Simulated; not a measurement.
# Ca2Ni2Sn2H2, a composed functional: a self-consistent calculation at fixed positions

Program: an electronic-structure code (development build), plane waves with its own PAW datasets. The cell is a known structure type with other elements put in, at an estimated volume. It was generated, and needn't be a real material.

## Input

Lengths are in Å, energies in eV and positions fractional. Keys for the starting density, mixing and convergence are left out.

```yaml
crystal:
  lattice:
    - [4.129369, 0.0, 0.0]
    - [0.0, 4.129369, 0.0]
    - [0.0, 0.0, 8.00856]
  atoms:
    - { symbol: Ca, position: [0.25, 0.25, 0.1507] }
    - { symbol: Ca, position: [0.75, 0.75, 0.8493] }
    - { symbol: Ni, position: [0.75, 0.25, 0.5] }
    - { symbol: Ni, position: [0.25, 0.75, 0.5] }
    - { symbol: Sn, position: [0.25, 0.25, 0.6605] }
    - { symbol: Sn, position: [0.75, 0.75, 0.3395] }
    - { symbol: H, position: [0.75, 0.25, 0.0] }
    - { symbol: H, position: [0.25, 0.75, 0.0] }
kpoints:
  mp_grid: { grid: [3, 3, 1], shift: [0, 0, 0] }
magnetization:
  spin_polarized: false
scf:
  occupations: { method: fermi_dirac }
hamiltonian:
  pseudopotentials: { kind: paw }
  xc:
    exchange: pbe
    correlation: pbe
    exx: { coeff: 0.177, omega: 0.176 }
total_charge: 1
basis:
  ecutwfc: 420
```

## Result

The hybrid ran on the mesh above. Its free energy and density were then corrected to a 4×4×3 mesh, by adding the change that a PBE run showed between the two meshes.

- Free energy: -27410.5958 eV per cell, -3426.3245 eV per atom (its zero depends on the PAW datasets)
- Valence electrons: 85
- k-points at the start of the run: 3
- Spin: not polarised

Electrons near each atom are the smooth valence density's integral over a sphere (radii in Å: Ca 1.40, Ni 1.38, Sn 1.40, H 0.66). The spheres may overlap, only waves up to 11 Å⁻¹ are summed, and the values aren't ionic charges.

| Atom | Electrons |
|---|---|
| Ca 1 | 8.35 |
| Ca 2 | 8.35 |
| Ni 3 | 17.82 |
| Ni 4 | 17.82 |
| Sn 5 | 12.43 |
| Sn 6 | 12.43 |
| H 7 | 0.63 |
| H 8 | 0.63 |

Long-wave Fourier components of the smooth valence density, as its integral over the cell times exp(-iG·r), in electrons:

| h k l | d, Å | Re | Im |
|---|---|---|---|
| 0 0 1 | 8.009 | -35.7 | 0.00 |
| 0 0 2 | 4.004 | 19.4 | 0.00 |
| 0 1 1 | 3.670 | 5.52 | 0.00 |
| 0 1 -1 | 3.670 | -5.52 | 0.00 |
| 1 0 1 | 3.670 | 5.52 | 0.00 |
| 1 0 -1 | 3.670 | -5.52 | 0.00 |
| 1 1 0 | 2.920 | 1.69 | 0.00 |
| 1 -1 0 | 2.920 | -1.69 | 0.00 |
| 0 1 2 | 2.875 | -24.3 | 0.00 |
| 0 1 -2 | 2.875 | 24.3 | 0.00 |
| 1 0 2 | 2.875 | -24.3 | 0.00 |
| 1 0 -2 | 2.875 | 24.3 | 0.00 |
| 1 1 1 | 2.743 | -22.7 | 0.00 |
| 1 1 -1 | 2.743 | -22.7 | 0.00 |

This state isn't known to be the ground state.
